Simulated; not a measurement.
# Pt3S4Cs2, PBE: a self-consistent calculation at fixed positions

Program: an electronic-structure code (development build), plane waves with its own PAW datasets. The cell is strained, with displaced atoms. It was generated, and needn't be a real material.

## Input

Lengths are in Å, energies in eV and positions fractional. Keys for the starting density, mixing and convergence are left out.

```yaml
crystal:
  lattice:
    - [-5.478235, 0.112378, 3.1966]
    - [5.522943, -0.185699, 3.272583]
    - [-0.164287, 6.820782, 3.156566]
  atoms:
    - { symbol: Pt, position: [0.034863, 0.014922, 0.961188] }
    - { symbol: S, position: [0.706133, 0.020951, 0.263543] }
    - { symbol: S, position: [0.279596, 0.000118, 0.704003] }
    - { symbol: S, position: [0.961086, 0.262607, 0.773079] }
    - { symbol: S, position: [0.008908, 0.708288, 0.21695] }
    - { symbol: Pt, position: [0.912275, 0.477373, 0.014838] }
    - { symbol: Pt, position: [0.377403, 0.873423, 0.028935] }
    - { symbol: Cs, position: [0.595372, 0.645362, 0.684695] }
    - { symbol: Cs, position: [0.31933, 0.32386, 0.309675] }
kpoints:
  mp_grid: { grid: [4, 4, 3], shift: [0.5, 0.0, 0.0] }
magnetization:
  spin_polarized: false
scf:
  occupations: { method: fermi_dirac }
  lower_state_search: "off"
hamiltonian:
  pseudopotentials: { kind: paw }
  xc: pbe
basis:
  ecutwfc: 420
```

## Result

- Free energy: -52520.7666 eV per cell, -5835.6407 eV per atom (its zero depends on the PAW datasets)
- Energy extrapolated to zero smearing: -52520.6607 eV per cell
- Valence electrons: 96
- k-points at the start of the run: 24
- Spin: not polarised

Electrons near each atom are the smooth valence density's integral over a sphere (radii in Å: Pt 1.40, S 1.32, Cs 1.40). The spheres may overlap, only waves up to 11 Å⁻¹ are summed, and the values aren't ionic charges.

| Atom | Electrons |
|---|---|
| Pt 1 | 17.20 |
| S 2 | 5.08 |
| S 3 | 5.34 |
| S 4 | 5.38 |
| S 5 | 5.97 |
| Pt 6 | 16.87 |
| Pt 7 | 17.11 |
| Cs 8 | 6.71 |
| Cs 9 | 6.71 |

Long-wave Fourier components of the smooth valence density, as the integral over the cell of the density times exp(-iG·r), in electrons:

| h k l | d, Å | Re | Im |
|---|---|---|---|
| 0 0 1 | 6.849 | 42.2 | -0.69 |
| 1 -1 0 | 5.494 | -7.79 | -5.77 |
| 0 1 0 | 5.275 | 11.8 | 5.77 |
| 1 0 1 | 5.153 | 19.9 | -1.44 |
| 1 0 0 | 5.123 | 16.0 | -7.14 |
| 0 1 1 | 5.105 | 11.3 | 10.3 |
| 1 -1 1 | 4.403 | -18.3 | 0.65 |
| 1 -1 -1 | 4.177 | -15.2 | -14.3 |
| 0 1 -1 | 3.624 | 7.03 | 3.72 |
| 1 0 2 | 3.538 | 12.4 | 3.92 |
| 1 0 -1 | 3.510 | 17.0 | -5.91 |
| 0 1 2 | 3.462 | 14.9 | 11.0 |
| 0 0 2 | 3.424 | 16.7 | -2.80 |
| 1 1 1 | 3.234 | 17.4 | -14.5 |

This state isn't known to be the ground state.
